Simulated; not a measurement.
# Pb6Sn2Ge, r2SCAN: a self-consistent calculation at fixed positions

Program: an electronic-structure code (development build), plane waves with its own PAW datasets. The cell is a crystal's, with a point defect. It was generated, and needn't be a real material.

## Input

Lengths are in Å, energies in eV and positions fractional. Keys for the starting density, mixing and convergence are left out.

```yaml
crystal:
  lattice:
    - [6.795684, 0.024428, 0.042305]
    - [0.019566, 5.509747, 0.07256]
    - [0.03675, 0.078694, 5.976359]
  atoms:
    - { symbol: Pb, position: [0.991592, 0.252826, 0.667646] }
    - { symbol: Pb, position: [0.504862, 0.246503, 0.665462] }
    - { symbol: Pb, position: [0.50417, 0.736906, 0.330711] }
    - { symbol: Pb, position: [0.99266, 0.742254, 0.335462] }
    - { symbol: Pb, position: [0.248031, 0.734778, 0.832597] }
    - { symbol: Pb, position: [0.736473, 0.244618, 0.176621] }
    - { symbol: Sn, position: [0.258314, 0.254134, 0.165625] }
    - { symbol: Sn, position: [0.745249, 0.765702, 0.834548] }
    - { symbol: Ge, position: [0.525597, 0.970258, 0.017874] }
kpoints:
  mp_grid: { grid: [3, 3, 3], shift: [0.5, 0.5, 0.5] }
magnetization:
  spin_polarized: false
scf:
  occupations: { method: cold, width: 0.177 }
  lower_state_search: "off"
hamiltonian:
  pseudopotentials: { kind: paw }
  xc: r2scan
basis:
  ecutwfc: 500
```

## Result

- Free energy: -87897.6901 eV per cell, -9766.4100 eV per atom (its zero depends on the PAW datasets)
- Energy extrapolated to zero smearing: -87897.6897 eV per cell
- Valence electrons: 126
- k-points at the start of the run: 14
- Spin: not polarised

Electrons near each atom are the smooth valence density's integral over a sphere (radii in Å: Pb 1.40, Sn 1.40, Ge 1.40). The spheres may overlap, only waves up to 11 Å⁻¹ are summed, and the values aren't ionic charges.

| Atom | Electrons |
|---|---|
| Pb 1 | 12.00 |
| Pb 2 | 12.15 |
| Pb 3 | 12.31 |
| Pb 4 | 12.00 |
| Pb 5 | 12.11 |
| Pb 6 | 12.25 |
| Sn 7 | 12.27 |
| Sn 8 | 12.52 |
| Ge 9 | 14.35 |

Long-wave Fourier components of the smooth valence density, as its integral over the cell times exp(-iG·r), in electrons:

| h k l | d, Å | Re | Im |
|---|---|---|---|
| 1 0 0 | 6.795 | -14.6 | 3.92 |
| 0 0 1 | 5.974 | 12.1 | -1.75 |
| 0 1 0 | 5.508 | 10.8 | 2.14 |
| 1 0 1 | 4.514 | -12.5 | 3.14 |
| 1 0 -1 | 4.460 | -12.0 | -2.06 |
| 1 1 0 | 4.293 | -12.3 | 3.45 |
| 1 -1 0 | 4.265 | -10.1 | 5.20 |
| 0 1 1 | 4.104 | 11.0 | 2.49 |
| 0 1 -1 | 3.998 | 12.3 | 2.68 |
| 1 1 1 | 3.534 | -11.8 | 2.56 |
| 1 -1 -1 | 3.492 | -6.89 | 4.96 |
| 1 -1 1 | 3.450 | -10.3 | 4.14 |
| 1 1 -1 | 3.441 | -11.6 | -0.50 |
| 2 0 0 | 3.398 | 8.77 | -3.80 |

This state isn't known to be the ground state.
